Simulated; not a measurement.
# MnOGe2Hf2S2, LDA +U: a self-consistent calculation at fixed positions

Program: an electronic-structure code (development build), plane waves with its own PAW datasets. The cell is a stack of two films. It was generated, and needn't be a real material.

## Input

Lengths are in Å, energies in eV and positions fractional. Keys for the starting density, mixing and convergence are left out.

```yaml
crystal:
  lattice:
    - [3.408792, 0.006941, 0.013448]
    - [-0.785765, 3.159302, -0.00987]
    - [0.048579, -0.025983, 12.147334]
  atoms:
    - { symbol: Mn, position: [0.300036, 0.489865, 0.050395] }
    - { symbol: O, position: [0.953045, 0.82561, 0.116992] }
    - { symbol: Ge, position: [0.12517, 0.810908, 0.289565] }
    - { symbol: Ge, position: [0.622137, 0.335544, 0.283935] }
    - { symbol: Hf, position: [0.133488, 0.324765, 0.497119] }
    - { symbol: Hf, position: [0.628821, 0.826838, 0.873006] }
    - { symbol: S, position: [0.125743, 0.326279, 0.773656] }
    - { symbol: S, position: [0.618815, 0.831248, 0.588871] }
kpoints:
  mp_grid: { grid: [5, 6, 2], shift: [0.5, 0.5, 0.5] }
magnetization:
  spin_polarized: true
scf:
  occupations: { method: cold, width: 0.1729 }
hamiltonian:
  pseudopotentials: { kind: paw }
  xc: lda
  hubbard: { projectors: atomic, sites: [{ species: Mn, l: d, u_eff: 6.18 }] }
basis:
  ecutwfc: 420
```

## Result

- Free energy: -45517.1274 eV per cell, -5689.6409 eV per atom (its zero depends on the PAW datasets)
- Energy extrapolated to zero smearing: -45517.1274 eV per cell
- Valence electrons: 113
- k-points at the start of the run: 30
- Spin: collinear
- Total spin moment of the cell: about 4.0 μB

Electrons near each atom are the smooth valence density's integral over a sphere (radii in Å: Mn 1.40, O 0.95, Ge 1.40, Hf 1.40, S 1.32). The spheres may overlap, only waves up to 11 Å⁻¹ are summed, and the values aren't ionic charges. The spin moments are the program's own, from other spheres that don't overlap.

| Atom | Electrons | Spin moment, μB |
|---|---|---|
| Mn 1 | 14.20 | 3.80 |
| O 2 | 5.59 | -0.01 |
| Ge 3 | 13.88 | 0.00 |
| Ge 4 | 13.81 | -0.01 |
| Hf 5 | 24.22 | -0.01 |
| Hf 6 | 24.20 | -0.18 |
| S 7 | 5.54 | -0.01 |
| S 8 | 5.61 | 0.00 |

Eigenvalues of the Hubbard occupation matrices (spin up; spin down):

- Mn 1 3d: 0.97 0.99 0.99 1.00 1.00; 0.05 0.06 0.08 0.09 0.25

Long-wave Fourier components of the smooth valence density, as its integral over the cell times exp(-iG·r), in electrons:

| h k l | d, Å | Re | Im |
|---|---|---|---|
| 0 0 1 | 12.147 | 0.40 | -8.72 |
| 0 0 2 | 6.074 | 8.98 | 18.7 |
| 0 0 3 | 4.049 | -18.4 | 16.5 |
| 1 0 0 | 3.310 | 0.43 | -9.56 |
| 1 0 1 | 3.199 | -29.6 | 2.20 |
| 1 0 -1 | 3.188 | -7.82 | 22.2 |
| 0 1 0 | 3.161 | -9.59 | 3.93 |
| 0 1 -1 | 3.062 | 11.3 | 17.4 |
| 0 1 1 | 3.056 | -3.10 | 34.6 |
| 0 0 4 | 3.037 | 11.0 | -29.6 |
| 1 0 2 | 2.914 | -6.33 | -29.4 |
| 1 0 -2 | 2.898 | 21.0 | -7.11 |
| 0 1 -2 | 2.809 | -3.56 | -22.2 |
| 0 1 2 | 2.799 | -21.7 | -3.09 |

This state isn't known to be the ground state.
